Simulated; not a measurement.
# Y2S8Ge2K2, a composed functional: a self-consistent calculation at fixed positions

Program: an electronic-structure code (development build), plane waves with its own PAW datasets. The cell is a known structure type with other elements put in, at an estimated volume. It was generated, and needn't be a real material.

## Input

Lengths are in Å, energies in eV and positions fractional. Keys for the starting density, mixing and convergence are left out.

```yaml
crystal:
  lattice:
    - [6.559292, 0.0, 0.0]
    - [0.0, 6.73461, 0.0]
    - [-2.69027, 0.0, 8.203256]
  atoms:
    - { symbol: "Y", position: [0.2317, 0.9997, 0.55344] }
    - { symbol: "Y", position: [0.7683, 0.4997, 0.44656] }
    - { symbol: S, position: [0.0097, 0.2588, 0.28353] }
    - { symbol: S, position: [0.9903, 0.7588, 0.71647] }
    - { symbol: S, position: [0.0327, 0.275, 0.73059] }
    - { symbol: S, position: [0.9673, 0.775, 0.26941] }
    - { symbol: S, position: [0.4148, 0.5346, 0.15133] }
    - { symbol: S, position: [0.5852, 0.0346, 0.84867] }
    - { symbol: S, position: [0.5771, 0.0852, 0.42233] }
    - { symbol: S, position: [0.4229, 0.5852, 0.57767] }
    - { symbol: Ge, position: [0.2168, 0.532, 0.3182] }
    - { symbol: Ge, position: [0.7832, 0.032, 0.6818] }
    - { symbol: K, position: [0.2576, 0.0114, 0.0624] }
    - { symbol: K, position: [0.7424, 0.5114, 0.9376] }
kpoints:
  mp_grid: { grid: [3, 3, 3], shift: [0.5, 0.5, 0.0] }
magnetization:
  spin_polarized: false
scf:
  occupations: { method: fermi_dirac, width: 0.0168 }
  lower_state_search: "off"
hamiltonian:
  pseudopotentials: { kind: paw }
  xc: { exchange: r2scan, correlation: pbe }
basis:
  ecutwfc: 500
```

## Result

- Free energy: -26676.4473 eV per cell, -1905.4605 eV per atom (its zero depends on the PAW datasets)
- Energy extrapolated to zero smearing: -26676.4473 eV per cell
- Valence electrons: 116
- k-points at the start of the run: 10
- Spin: not polarised

Electrons near each atom are the smooth valence density's integral over a sphere (radii in Å: Y 1.40, S 1.32, Ge 1.40, K 1.40). The spheres may overlap, only waves up to 11 Å⁻¹ are summed, and the values aren't ionic charges.

| Atom | Electrons |
|---|---|
| Y 1 | 8.60 |
| Y 2 | 8.60 |
| S 3 | 5.40 |
| S 4 | 5.40 |
| S 5 | 5.38 |
| S 6 | 5.38 |
| S 7 | 5.37 |
| S 8 | 5.37 |
| S 9 | 5.38 |
| S 10 | 5.38 |
| Ge 11 | 13.31 |
| Ge 12 | 13.31 |
| K 13 | 7.81 |
| K 14 | 7.81 |

Long-wave Fourier components of the smooth valence density, as its integral over the cell times exp(-iG·r), in electrons:

| h k l | d, Å | Re | Im |
|---|---|---|---|
| 0 0 1 | 8.203 | -20.8 | 0.00 |
| 1 0 0 | 6.233 | 8.71 | 0.00 |
| 1 0 -1 | 5.933 | 17.5 | 0.00 |
| 0 1 1 | 5.205 | 3.41 | 23.9 |
| 0 1 -1 | 5.205 | -3.41 | -23.9 |
| 1 1 0 | 4.574 | 4.30 | 2.02 |
| 1 -1 0 | 4.574 | -4.30 | 2.02 |
| 1 1 -1 | 4.452 | -4.89 | -9.39 |
| 1 -1 -1 | 4.452 | 4.89 | -9.39 |
| 1 0 1 | 4.352 | -25.2 | 0.00 |
| 0 0 2 | 4.102 | -7.84 | 0.00 |
| 1 0 -2 | 4.055 | -10.4 | 0.00 |
| 1 1 1 | 3.655 | -2.21 | -6.30 |
| 1 -1 1 | 3.655 | 2.21 | -6.30 |

This state isn't known to be the ground state.
